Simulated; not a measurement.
# PFe4As3, PBE: a self-consistent calculation at fixed positions

Program: an electronic-structure code (development build), plane waves with its own PAW datasets. The cell is a known structure type with other elements put in, then strained and with its atoms displaced. It was generated, and needn't be a real material.

## Input

Lengths are in Å, energies in eV and positions fractional. Keys for the starting density, mixing and convergence are left out.

```yaml
crystal:
  lattice:
    - [3.866644, -0.04356, 0.066321]
    - [-0.04356, 3.88124, -0.017307]
    - [0.164635, -0.042963, 9.466713]
  atoms:
    - { symbol: P, position: [0.956529, 0.113375, 0.489722] }
    - { symbol: Fe, position: [0.995141, 0.506919, 0.164937] }
    - { symbol: Fe, position: [0.493779, 0.068118, 0.152282] }
    - { symbol: Fe, position: [0.999, 0.46756, 0.819288] }
    - { symbol: Fe, position: [0.551825, 0.012546, 0.868634] }
    - { symbol: As, position: [0.475683, 0.472032, 0.303059] }
    - { symbol: As, position: [0.531049, 0.477473, 0.719427] }
    - { symbol: As, position: [0.979282, 0.00373, 0.968831] }
kpoints:
  mp_grid: { grid: [5, 5, 2], shift: [0.5, 0.0, 0.0] }
magnetization:
  spin_polarized: false
scf:
  occupations: { method: fermi_dirac }
  lower_state_search: "off"
hamiltonian:
  pseudopotentials: { kind: paw }
  xc: pbe
basis:
  ecutwfc: 420
```

## Result

- Free energy: -33239.7509 eV per cell, -4154.9689 eV per atom (its zero depends on the PAW datasets)
- Energy extrapolated to zero smearing: -33239.5118 eV per cell
- Valence electrons: 114
- k-points at the start of the run: 26
- Spin: not polarised

Electrons near each atom are the smooth valence density's integral over a sphere (radii in Å: P 1.39, Fe 1.40, As 1.40). The spheres may overlap, only waves up to 11 Å⁻¹ are summed, and the values aren't ionic charges.

| Atom | Electrons |
|---|---|
| P 1 | 3.78 |
| Fe 2 | 15.67 |
| Fe 3 | 15.86 |
| Fe 4 | 16.32 |
| Fe 5 | 16.55 |
| As 6 | 14.34 |
| As 7 | 14.53 |
| As 8 | 15.01 |

Long-wave Fourier components of the smooth valence density, as its integral over the cell times exp(-iG·r), in electrons:

| h k l | d, Å | Re | Im |
|---|---|---|---|
| 0 0 1 | 9.462 | 35.7 | 2.47 |
| 0 0 2 | 4.731 | -27.9 | 7.51 |
| 0 1 0 | 3.880 | -10.2 | -14.2 |
| 1 0 0 | 3.864 | -8.12 | 6.84 |
| 1 0 1 | 3.621 | 3.51 | 7.49 |
| 0 1 -1 | 3.601 | 19.5 | -3.45 |
| 0 1 1 | 3.580 | 17.2 | -1.25 |
| 1 0 -1 | 3.535 | 17.6 | -0.14 |
| 0 0 3 | 3.154 | -22.7 | 3.03 |
| 1 0 2 | 3.045 | 16.8 | 0.97 |
| 0 1 -2 | 3.013 | 36.5 | -0.28 |
| 0 1 2 | 2.988 | 35.1 | 9.07 |
| 1 0 -2 | 2.944 | 21.9 | 0.41 |
| 1 -1 0 | 2.769 | -13.3 | -1.72 |

This state isn't known to be the ground state.
